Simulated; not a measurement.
# FeSnAg2S4, a composed functional: a self-consistent calculation at fixed positions

Program: an electronic-structure code (development build), plane waves with its own PAW datasets. The cell matches entry 1008963 of the Crystallography Open Database, at 1.032 times its volume per atom.

## Input

Lengths are in Å, energies in eV and positions fractional. Keys for the starting density, mixing and convergence are left out.

```yaml
crystal:
  lattice:
    - [0.0, 5.800928, 0.0]
    - [5.800928, 0.0, 0.0]
    - [2.900464, 2.900464, -5.538168]
  atoms:
    - { symbol: Fe, position: [0.0, 0.0, 0.0] }
    - { symbol: Sn, position: [0.5, 0.5, 0.0] }
    - { symbol: Ag, position: [0.25, 0.75, 0.5] }
    - { symbol: Ag, position: [0.75, 0.25, 0.5] }
    - { symbol: S, position: [0.377, 0.377, 0.736] }
    - { symbol: S, position: [0.623, 0.113, 0.264] }
    - { symbol: S, position: [0.887, 0.887, 0.736] }
    - { symbol: S, position: [0.113, 0.623, 0.264] }
kpoints:
  mp_grid: { grid: [2, 2, 2], shift: [0, 0, 0] }
magnetization:
  spin_polarized: false
scf:
  occupations: { method: fermi_dirac, width: 0.0256 }
hamiltonian:
  pseudopotentials: { kind: paw }
  xc:
    exchange: pbe
    correlation: pbe
    exx: [{ coeff: 0.333, omega: 0.52 }, { coeff: 0.055 }]
basis:
  ecutwfc: 420
```

## Result

The hybrid ran on the mesh above. Its free energy and density were then corrected to a 4×4×3 mesh, by adding the change that a PBE run showed between the two meshes.

- Free energy: -29306.8661 eV per cell, -3663.3583 eV per atom (its zero depends on the PAW datasets)
- Valence electrons: 92
- k-points at the start of the run: 4
- Spin: not polarised

Electrons near each atom are the smooth valence density's integral over a sphere (radii in Å: Fe 1.40, Sn 1.40, Ag 1.40, S 1.32). The spheres may overlap, only waves up to 11 Å⁻¹ are summed, and the values aren't ionic charges.

| Atom | Electrons |
|---|---|
| Fe 1 | 15.16 |
| Sn 2 | 12.11 |
| Ag 3 | 18.27 |
| Ag 4 | 18.27 |
| S 5 | 5.36 |
| S 6 | 5.36 |
| S 7 | 5.36 |
| S 8 | 5.36 |

Long-wave Fourier components of the smooth valence density, as its integral over the cell times exp(-iG·r), in electrons:

| h k l | d, Å | Re | Im |
|---|---|---|---|
| 0 0 1 | 5.538 | -9.26 | 0.00 |
| 0 1 0 | 5.139 | 3.25 | 0.00 |
| 0 1 1 | 5.139 | 3.25 | 0.00 |
| 1 0 0 | 5.139 | 3.25 | 0.00 |
| 1 0 1 | 5.139 | 3.25 | 0.00 |
| 1 1 1 | 4.102 | -7.22 | 0.00 |
| 1 -1 0 | 4.102 | -7.22 | 0.00 |
| 1 1 0 | 3.296 | 47.6 | 12.1 |
| 1 1 2 | 3.296 | 47.6 | -12.1 |
| 1 -1 1 | 3.296 | 47.6 | 12.1 |
| 1 -1 -1 | 3.296 | 47.6 | -12.1 |
| 0 1 2 | 3.115 | 3.06 | 0.00 |
| 0 1 -1 | 3.115 | 3.06 | 0.00 |
| 1 0 2 | 3.115 | 3.06 | 0.00 |

This state isn't known to be the ground state.
